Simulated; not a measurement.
# Al4Pt2F2Cl2, r2SCAN: a self-consistent calculation at fixed positions

Program: an electronic-structure code (development build), plane waves with its own PAW datasets. The cell is a known structure type with other elements put in, then strained and with its atoms displaced. It was generated, and needn't be a real material.

## Input

Lengths are in Å, energies in eV and positions fractional. Keys for the starting density, mixing and convergence are left out.

```yaml
crystal:
  lattice:
    - [-5.312191, 0.043316, 0.018644]
    - [0.043316, -5.28437, 0.004705]
    - [-0.042094, 2.637028, 5.766059]
  atoms:
    - { symbol: Al, position: [0.79558, 0.901117, 0.287531] }
    - { symbol: Al, position: [0.2232, 0.378896, 0.297302] }
    - { symbol: Al, position: [0.774094, 0.641275, 0.74005] }
    - { symbol: Al, position: [0.187123, 0.12565, 0.723094] }
    - { symbol: Pt, position: [0.002308, 0.2251, 0.501797] }
    - { symbol: Pt, position: [0.996996, 0.761664, 0.495455] }
    - { symbol: F, position: [0.492242, 0.211814, 0.490832] }
    - { symbol: F, position: [0.504271, 0.738837, 0.471332] }
    - { symbol: Cl, position: [0.831885, 0.265753, 0.023315] }
    - { symbol: Cl, position: [0.188273, 0.749819, 0.005356] }
kpoints:
  mp_grid: { grid: [4, 4, 3], shift: [0.0, 0.5, 0.5] }
magnetization:
  spin_polarized: false
scf:
  occupations: { method: fermi_dirac }
  lower_state_search: "off"
hamiltonian:
  pseudopotentials: { kind: paw }
  xc: r2scan
basis:
  ecutwfc: 500
```

## Result

- Free energy: -31017.4420 eV per cell, -3101.7442 eV per atom (its zero depends on the PAW datasets)
- Energy extrapolated to zero smearing: -31017.4109 eV per cell
- Valence electrons: 76
- k-points at the start of the run: 24
- Spin: not polarised

Electrons near each atom are the smooth valence density's integral over a sphere (radii in Å: Al 1.40, Pt 1.40, F 0.96, Cl 1.28). The spheres may overlap, only waves up to 11 Å⁻¹ are summed, and the values aren't ionic charges.

| Atom | Electrons |
|---|---|
| Al 1 | 3.45 |
| Al 2 | 2.67 |
| Al 3 | 2.26 |
| Al 4 | 3.50 |
| Pt 5 | 18.07 |
| Pt 6 | 17.94 |
| F 7 | 6.70 |
| F 8 | 6.70 |
| Cl 9 | 6.25 |
| Cl 10 | 6.23 |

Long-wave Fourier components of the smooth valence density, as its integral over the cell times exp(-iG·r), in electrons:

| h k l | d, Å | Re | Im |
|---|---|---|---|
| 0 0 1 | 5.768 | -34.1 | -2.72 |
| 1 0 0 | 5.312 | 24.1 | -0.32 |
| 0 1 0 | 4.807 | 4.20 | 0.33 |
| 0 1 -1 | 4.801 | -5.62 | 0.09 |
| 1 0 1 | 3.921 | -10.6 | 0.85 |
| 1 0 -1 | 3.894 | -11.2 | -0.92 |
| 1 -1 1 | 3.594 | -8.65 | 0.91 |
| 1 -1 0 | 3.586 | -2.73 | 0.33 |
| 1 1 0 | 3.543 | 6.64 | -0.95 |
| 1 1 -1 | 3.530 | 4.96 | -0.17 |
| 0 1 1 | 3.112 | -3.38 | 0.03 |
| 0 1 -2 | 3.107 | 6.16 | 0.05 |
| 0 0 2 | 2.884 | 37.0 | 1.91 |
| 1 -1 2 | 2.700 | -4.33 | 0.86 |

This state isn't known to be the ground state.
